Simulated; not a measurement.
# S4GaGeCd, BLYP with spin-orbit coupling: a self-consistent calculation at fixed positions

Program: an electronic-structure code (development build), plane waves with its own PAW datasets. The cell is a known structure type with other elements put in, at an estimated volume. It was generated, and needn't be a real material.

## Input

Lengths are in Å, energies in eV and positions fractional. Keys for the starting density, mixing and convergence are left out.

```yaml
crystal:
  lattice:
    - [3.798431, 0.0, 0.0]
    - [-1.899215, 3.289538, 0.0]
    - [0.0, 0.0, 12.346112]
  atoms:
    - { symbol: S, position: [0.0, 0.0, 0.342] }
    - { symbol: S, position: [0.3333, 0.6667, 0.102] }
    - { symbol: Ga, position: [0.3333, 0.6667, 0.286] }
    - { symbol: Ge, position: [0.3333, 0.6667, 0.804] }
    - { symbol: Cd, position: [0.0, 0.0, 0.537] }
    - { symbol: S, position: [0.6667, 0.3333, 0.923] }
    - { symbol: S, position: [0.3333, 0.6667, 0.611] }
kpoints:
  mp_grid: { grid: [6, 6, 2], shift: [0.0, 0.0, 0.5] }
magnetization:
  noncollinear: true
  spin_orbit: true
scf:
  occupations: { method: cold, width: 0.0149 }
hamiltonian:
  pseudopotentials: { kind: paw_fr }
  xc: blyp
basis:
  ecutwfc: 420
```

## Result

- Free energy: -19997.2232 eV per cell, -2856.7462 eV per atom (its zero depends on the PAW datasets)
- Energy extrapolated to zero smearing: -19997.2231 eV per cell
- Valence electrons: 71
- k-points at the start of the run: 21
- Spin: spinor wavefunctions, with every site's spin moment under 0.01 μB

Electrons near each atom are the smooth valence density's integral over a sphere (radii in Å: S 1.32, Ga 1.40, Ge 1.40, Cd 1.40). The spheres may overlap, only waves up to 11 Å⁻¹ are summed, and the values aren't ionic charges.

| Atom | Electrons |
|---|---|
| S 1 | 5.56 |
| S 2 | 5.06 |
| Ga 3 | 12.36 |
| Ge 4 | 12.70 |
| Cd 5 | 19.09 |
| S 6 | 5.07 |
| S 7 | 5.62 |

Long-wave Fourier components of the smooth valence density, as its integral over the cell times exp(-iG·r), in electrons:

| h k l | d, Å | Re | Im |
|---|---|---|---|
| 0 0 1 | 12.346 | -14.9 | 3.12 |
| 0 0 2 | 6.173 | -0.99 | 3.65 |
| 0 0 3 | 4.115 | -10.5 | 15.4 |
| 0 1 0 | 3.289 | 3.02 | 19.6 |
| 1 0 0 | 3.289 | 3.02 | -19.6 |
| 1 -1 0 | 3.289 | 3.00 | 19.6 |
| 1 0 1 | 3.179 | -17.8 | 1.00 |
| 1 0 -1 | 3.179 | -16.2 | 1.32 |
| 0 1 1 | 3.179 | -16.2 | -1.32 |
| 0 1 -1 | 3.179 | -17.8 | -1.00 |
| 1 -1 1 | 3.179 | -16.2 | -1.32 |
| 1 -1 -1 | 3.179 | -17.8 | -1.00 |
| 0 0 4 | 3.087 | 7.93 | -29.6 |
| 0 1 2 | 2.903 | 14.7 | -20.6 |

A later search on this cell and these settings reached a state 1.1 meV per atom lower, so the state above isn't the ground state.
